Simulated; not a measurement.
# Bi2Zn2La2F4, a composed functional: a self-consistent calculation at fixed positions

Program: an electronic-structure code (development build), plane waves with its own PAW datasets. The cell is a stack of two films. It was generated, and needn't be a real material.

## Input

Lengths are in Å, energies in eV and positions fractional. Keys for the starting density, mixing and convergence are left out.

```yaml
crystal:
  lattice:
    - [4.221, -0.03129, 0.078388]
    - [2.083402, 3.778124, 0.009456]
    - [0.264707, -0.115957, 14.803398]
  atoms:
    - { symbol: Bi, position: [0.756221, 0.94992, 0.103479] }
    - { symbol: Bi, position: [0.118568, 0.308914, 0.384764] }
    - { symbol: Zn, position: [0.794337, 0.994565, 0.445813] }
    - { symbol: Zn, position: [0.146019, 0.311652, 0.173107] }
    - { symbol: La, position: [0.007455, 0.486231, 0.670086] }
    - { symbol: La, position: [0.303707, 0.80755, 0.886589] }
    - { symbol: F, position: [0.345221, 0.720803, 0.742006] }
    - { symbol: F, position: [0.659882, 0.142781, 0.941915] }
    - { symbol: F, position: [0.73064, 0.128107, 0.617563] }
    - { symbol: F, position: [0.064738, 0.370722, 0.821438] }
kpoints:
  mp_grid: { grid: [5, 5, 2], shift: [0.0, 0.0, 0.0] }
magnetization:
  spin_polarized: false
scf:
  occupations: { method: fermi_dirac }
  lower_state_search: "off"
hamiltonian:
  pseudopotentials: { kind: paw }
  xc: { exchange: pbe, correlation: lda }
basis:
  ecutwfc: 420
```

## Result

- Free energy: -47603.2705 eV per cell, -4760.3270 eV per atom (its zero depends on the PAW datasets)
- Energy extrapolated to zero smearing: -47603.1539 eV per cell
- Valence electrons: 104
- k-points at the start of the run: 26
- Spin: not polarised

Electrons near each atom are the smooth valence density's integral over a sphere (radii in Å: Bi 1.40, Zn 1.40, La 1.40, F 0.96). The spheres may overlap, only waves up to 11 Å⁻¹ are summed, and the values aren't ionic charges.

| Atom | Electrons |
|---|---|
| Bi 1 | 12.97 |
| Bi 2 | 12.98 |
| Zn 3 | 11.30 |
| Zn 4 | 11.26 |
| La 5 | 8.23 |
| La 6 | 8.25 |
| F 7 | 6.80 |
| F 8 | 6.73 |
| F 9 | 6.71 |
| F 10 | 6.78 |

Long-wave Fourier components of the smooth valence density, as its integral over the cell times exp(-iG·r), in electrons:

| h k l | d, Å | Re | Im |
|---|---|---|---|
| 0 0 1 | 14.795 | 1.93 | 3.33 |
| 0 0 2 | 7.397 | -1.18 | 1.92 |
| 0 0 3 | 4.931 | -8.71 | -19.4 |
| 0 1 0 | 3.793 | 10.8 | -17.3 |
| 1 0 0 | 3.709 | 17.6 | 3.08 |
| 0 0 4 | 3.699 | -27.0 | 21.9 |
| 0 1 -1 | 3.688 | 14.2 | 12.9 |
| 1 1 0 | 3.665 | -13.5 | 13.5 |
| 0 1 1 | 3.661 | -9.66 | -1.73 |
| 1 0 1 | 3.632 | -5.93 | -10.7 |
| 1 1 1 | 3.578 | 5.26 | 15.2 |
| 1 0 -1 | 3.565 | -10.9 | 3.61 |
| 1 1 -1 | 3.538 | -5.26 | -16.6 |
| 0 1 -2 | 3.396 | 18.5 | 0.40 |

This state isn't known to be the ground state.
